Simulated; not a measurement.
# CoC2N2S2, r2SCAN: a self-consistent calculation at fixed positions

Program: an electronic-structure code (development build), plane waves with its own PAW datasets. The cell matches entry 4330304 of the Crystallography Open Database, at 1.002 times its volume per atom.

## Input

Lengths are in Å, energies in eV and positions fractional. Keys for the starting density, mixing and convergence are left out.

```yaml
crystal:
  lattice:
    - [0.0, 3.728002, 0.0]
    - [5.302163, -1.864001, 0.0]
    - [1.68663, 0.0, -5.935907]
  atoms:
    - { symbol: Co, position: [0.0, 0.0, 0.0] }
    - { symbol: C, position: [0.76443, 0.52886, 0.78138] }
    - { symbol: C, position: [0.23557, 0.47114, 0.21862] }
    - { symbol: "N", position: [0.86195, 0.7239, 0.82706] }
    - { symbol: "N", position: [0.13805, 0.2761, 0.17294] }
    - { symbol: S, position: [0.61852, 0.23704, 0.73194] }
    - { symbol: S, position: [0.38148, 0.76296, 0.26806] }
kpoints:
  mp_grid: { grid: [5, 4, 3], shift: [0.0, 0.0, 0.5] }
magnetization:
  spin_polarized: false
scf:
  occupations: { method: fermi_dirac }
  lower_state_search: "off"
hamiltonian:
  pseudopotentials: { kind: paw }
  xc: r2scan
basis:
  ecutwfc: 500
```

## Result

- Free energy: -8214.0855 eV per cell, -1173.4408 eV per atom (its zero depends on the PAW datasets)
- Energy extrapolated to zero smearing: -8214.0054 eV per cell
- Valence electrons: 47
- k-points at the start of the run: 31
- Spin: not polarised

Electrons near each atom are the smooth valence density's integral over a sphere (radii in Å: Co 1.39, C 1.06, N 1.02, S 1.32). The spheres may overlap, only waves up to 11 Å⁻¹ are summed, and the values aren't ionic charges.

| Atom | Electrons |
|---|---|
| Co 1 | 16.43 |
| C 2 | 4.92 |
| C 3 | 4.92 |
| N 4 | 5.40 |
| N 5 | 5.40 |
| S 6 | 5.61 |
| S 7 | 5.61 |

Long-wave Fourier components of the smooth valence density, as its integral over the cell times exp(-iG·r), in electrons:

| h k l | d, Å | Re | Im |
|---|---|---|---|
| 0 0 1 | 5.936 | 19.9 | 0.00 |
| 0 1 0 | 5.100 | 8.06 | 0.00 |
| 0 1 1 | 4.528 | 12.5 | 0.00 |
| 1 0 0 | 3.502 | 14.1 | 0.00 |
| 1 -1 0 | 3.502 | 14.1 | 0.00 |
| 0 1 -1 | 3.432 | 12.8 | 0.00 |
| 1 0 1 | 3.148 | 2.47 | 0.00 |
| 1 -1 -1 | 3.148 | 2.47 | 0.00 |
| 0 0 2 | 2.968 | -0.12 | 0.00 |
| 0 1 2 | 2.938 | 9.81 | 0.00 |
| 1 0 -1 | 2.899 | 26.5 | 0.00 |
| 1 -1 1 | 2.899 | 26.5 | 0.00 |
| 0 2 1 | 2.617 | 14.0 | 0.00 |
| 0 2 0 | 2.550 | 5.44 | 0.00 |

This state isn't known to be the ground state.
